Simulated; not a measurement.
# Cd3Te3AgRb, r2SCAN: a self-consistent calculation at fixed positions

Program: an electronic-structure code (development build), plane waves with its own PAW datasets. The cell is a stack of two films. It was generated, and needn't be a real material.

## Input

Lengths are in Å, energies in eV and positions fractional. Keys for the starting density, mixing and convergence are left out.

```yaml
crystal:
  lattice:
    - [6.366515, -0.008629, -0.013868]
    - [-0.006102, 4.443928, 0.083793]
    - [-0.021575, 0.184359, 10.317323]
  atoms:
    - { symbol: Cd, position: [0.13006, 0.259092, 0.123107] }
    - { symbol: Cd, position: [0.659928, 0.794418, 0.369067] }
    - { symbol: Cd, position: [0.188473, 0.279544, 0.58916] }
    - { symbol: Te, position: [0.417575, 0.808251, 0.123535] }
    - { symbol: Te, position: [0.883899, 0.302947, 0.35796] }
    - { symbol: Te, position: [0.427986, 0.777847, 0.588401] }
    - { symbol: Ag, position: [0.366858, 0.80267, 0.904771] }
    - { symbol: Rb, position: [0.878576, 0.858262, 0.870478] }
kpoints:
  mp_grid: { grid: [3, 4, 2], shift: [0.0, 0.5, 0.0] }
magnetization:
  spin_polarized: false
scf:
  occupations: { method: fermi_dirac }
  lower_state_search: "off"
hamiltonian:
  pseudopotentials: { kind: paw }
  xc: r2scan
basis:
  ecutwfc: 500
```

## Result

- Free energy: -56671.0272 eV per cell, -7083.8784 eV per atom (its zero depends on the PAW datasets)
- Energy extrapolated to zero smearing: -56670.9664 eV per cell
- Valence electrons: 136
- k-points at the start of the run: 12
- Spin: not polarised

Electrons near each atom are the smooth valence density's integral over a sphere (radii in Å: Cd 1.40, Te 1.40, Ag 1.40, Rb 1.40). The spheres may overlap, only waves up to 11 Å⁻¹ are summed, and the values aren't ionic charges.

| Atom | Electrons |
|---|---|
| Cd 1 | 18.69 |
| Cd 2 | 18.85 |
| Cd 3 | 18.71 |
| Te 4 | 14.37 |
| Te 5 | 14.21 |
| Te 6 | 14.21 |
| Ag 7 | 18.20 |
| Rb 8 | 7.47 |

Long-wave Fourier components of the smooth valence density, as its integral over the cell times exp(-iG·r), in electrons:

| h k l | d, Å | Re | Im |
|---|---|---|---|
| 0 0 1 | 10.312 | -6.44 | -15.5 |
| 1 0 0 | 6.367 | -11.1 | -26.1 |
| 1 0 -1 | 5.427 | -20.3 | -11.1 |
| 1 0 1 | 5.407 | 18.5 | -24.4 |
| 0 0 2 | 5.156 | 15.6 | -5.94 |
| 0 1 0 | 4.442 | 11.9 | 14.5 |
| 0 1 1 | 4.135 | -0.89 | 13.6 |
| 0 1 -1 | 4.026 | 18.7 | 8.77 |
| 1 0 -2 | 4.015 | 42.1 | -14.1 |
| 1 0 2 | 3.999 | -56.1 | -17.7 |
| 1 -1 0 | 3.647 | 0.53 | 56.4 |
| 1 1 0 | 3.638 | -25.4 | -55.6 |
| 1 -1 -1 | 3.474 | -24.5 | -6.61 |
| 1 1 1 | 3.461 | 0.72 | 10.3 |

This state isn't known to be the ground state.
